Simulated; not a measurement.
# H2Cd2Te2S3, r2SCAN: a self-consistent calculation at fixed positions

Program: an electronic-structure code (development build), plane waves with its own PAW datasets. The cell is a known structure type with other elements put in, at an estimated volume. It was generated, and needn't be a real material.

## Input

Lengths are in Å, energies in eV and positions fractional. Keys for the starting density, mixing and convergence are left out.

```yaml
crystal:
  lattice:
    - [1.929293, 3.341632, 0.0]
    - [-1.929293, 3.341632, 0.0]
    - [0.0, 0.0, 15.354219]
  atoms:
    - { symbol: H, position: [0.0, 0.0, 0.19477] }
    - { symbol: H, position: [0.0, 0.0, 0.80523] }
    - { symbol: Cd, position: [0.33333, 0.33334, 0.60123] }
    - { symbol: Cd, position: [0.66667, 0.66666, 0.39877] }
    - { symbol: Te, position: [0.33333, 0.33334, 0.9106] }
    - { symbol: Te, position: [0.66667, 0.66666, 0.0894] }
    - { symbol: S, position: [0.33333, 0.33334, 0.29817] }
    - { symbol: S, position: [0.66667, 0.66666, 0.70183] }
    - { symbol: S, position: [0.0, 0.0, 0.5] }
kpoints:
  mp_grid: { grid: [5, 5, 2], shift: [0.0, 0.0, 0.5] }
magnetization:
  spin_polarized: false
scf:
  occupations: { method: fermi_dirac }
  lower_state_search: "off"
hamiltonian:
  pseudopotentials: { kind: paw }
  xc: r2scan
total_charge: -1
basis:
  ecutwfc: 500
```

## Result

- Free energy: -33264.6831 eV per cell, -3696.0759 eV per atom (its zero depends on the PAW datasets)
- Energy extrapolated to zero smearing: -33264.5910 eV per cell
- Valence electrons: 93
- k-points at the start of the run: 7
- Spin: not polarised

Electrons near each atom are the smooth valence density's integral over a sphere (radii in Å: H 0.66, Cd 1.40, Te 1.40, S 1.32). The spheres may overlap, only waves up to 11 Å⁻¹ are summed, and the values aren't ionic charges.

| Atom | Electrons |
|---|---|
| H 1 | 0.42 |
| H 2 | 0.42 |
| Cd 3 | 18.67 |
| Cd 4 | 18.67 |
| Te 5 | 13.84 |
| Te 6 | 13.84 |
| S 7 | 5.19 |
| S 8 | 5.19 |
| S 9 | 5.41 |

Long-wave Fourier components of the smooth valence density, as its integral over the cell times exp(-iG·r), in electrons:

| h k l | d, Å | Re | Im |
|---|---|---|---|
| 0 0 1 | 15.354 | -13.8 | 0.00 |
| 0 0 2 | 7.677 | 18.5 | 0.00 |
| 0 0 3 | 5.118 | 9.68 | 0.00 |
| 0 0 4 | 3.839 | -32.9 | 0.00 |
| 1 0 0 | 3.342 | -23.2 | 0.00 |
| 0 1 0 | 3.342 | -23.2 | 0.00 |
| 1 1 0 | 3.342 | -23.2 | 0.00 |
| 1 0 1 | 3.265 | 20.0 | 0.00 |
| 1 0 -1 | 3.265 | -17.5 | 0.00 |
| 0 1 1 | 3.265 | 20.0 | 0.00 |
| 0 1 -1 | 3.265 | -17.5 | 0.00 |
| 1 1 1 | 3.265 | -17.5 | 0.00 |
| 1 1 -1 | 3.265 | 20.0 | 0.00 |
| 0 0 5 | 3.071 | 2.26 | 0.00 |

This state isn't known to be the ground state.
